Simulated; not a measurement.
# CuF3, PBE +U: a self-consistent calculation at fixed positions

Program: an electronic-structure code (development build), plane waves with its own PAW datasets. The cell is a known structure type with other elements put in, at an estimated volume. It was generated, and needn't be a real material.

## Input

Lengths are in Å, energies in eV and positions fractional. Keys for the starting density, mixing and convergence are left out.

```yaml
crystal:
  lattice:
    - [3.66052203, 0.0, 0.0]
    - [0.0, 3.66052203, 0.0]
    - [0.0, 0.0, 3.66052203]
  symmetry: { detect: false, time_reversal: true }
  atoms:
    - { symbol: Cu, position: [0.0, 0.0, 0.0], spin: 2.0 }
    - { symbol: F, position: [0.5, 0.0, 0.0] }
    - { symbol: F, position: [0.0, 0.5, 0.0] }
    - { symbol: F, position: [0.0, 0.0, 0.5] }
kpoints:
  mp_grid: { grid: [5, 5, 5], shift: [0.0, 0.0, 0.0] }
magnetization:
  spin_polarized: true
scf:
  occupations: { method: gaussian, width: 0.0125 }
hamiltonian:
  pseudopotentials: { kind: paw }
  xc: pbe
  hubbard:
    projectors: all-electron-ortho-atomic
    sites: [{ species: Cu, l: d, u_eff: 2.28 }]
basis:
  ecutwfc: 420
```

## Result

- Free energy: -9046.0370 eV per cell, -2261.5092 eV per atom (its zero depends on the PAW datasets)
- Energy extrapolated to zero smearing: -9046.0369 eV per cell
- Valence electrons: 40
- k-points at the start of the run: 63
- Spin: collinear
- Total spin moment of the cell: about 0.0 μB

Electrons near each atom are the smooth valence density's integral over a sphere (radii in Å: Cu 1.40, F 0.96). The spheres may overlap, only waves up to 11 Å⁻¹ are summed, and the values aren't ionic charges. The spin moments are the program's own, from other spheres that don't overlap.

| Atom | Electrons | Spin moment, μB |
|---|---|---|
| Cu 1 | 20.29 | 0.01 |
| F 2 | 6.72 | 0.00 |
| F 3 | 6.72 | 0.00 |
| F 4 | 6.72 | 0.00 |

Eigenvalues of the Hubbard occupation matrices (spin up; spin down):

- Cu 1 3d: 0.75 0.75 0.99 0.99 0.99; 0.74 0.74 0.99 0.99 0.99

Long-wave Fourier components of the smooth valence density, as its integral over the cell times exp(-iG·r), in electrons:

| h k l | d, Å | Re | Im |
|---|---|---|---|
| 0 0 1 | 3.660 | 21.2 | 0.00 |
| 0 1 0 | 3.660 | 21.2 | 0.00 |
| 1 0 0 | 3.660 | 21.2 | 0.00 |
| 0 1 1 | 2.588 | 8.29 | 0.00 |
| 0 1 -1 | 2.588 | 8.29 | 0.00 |
| 1 0 1 | 2.588 | 8.29 | 0.00 |
| 1 0 -1 | 2.588 | 8.29 | 0.00 |
| 1 1 0 | 2.588 | 8.29 | 0.00 |
| 1 -1 0 | 2.588 | 8.29 | 0.00 |
| 1 1 1 | 2.113 | -0.81 | 0.00 |
| 1 1 -1 | 2.113 | -0.81 | 0.00 |
| 1 -1 1 | 2.113 | -0.81 | 0.00 |
| 1 -1 -1 | 2.113 | -0.81 | 0.00 |
| 0 0 2 | 1.830 | 21.3 | 0.00 |

This state isn't known to be the ground state.
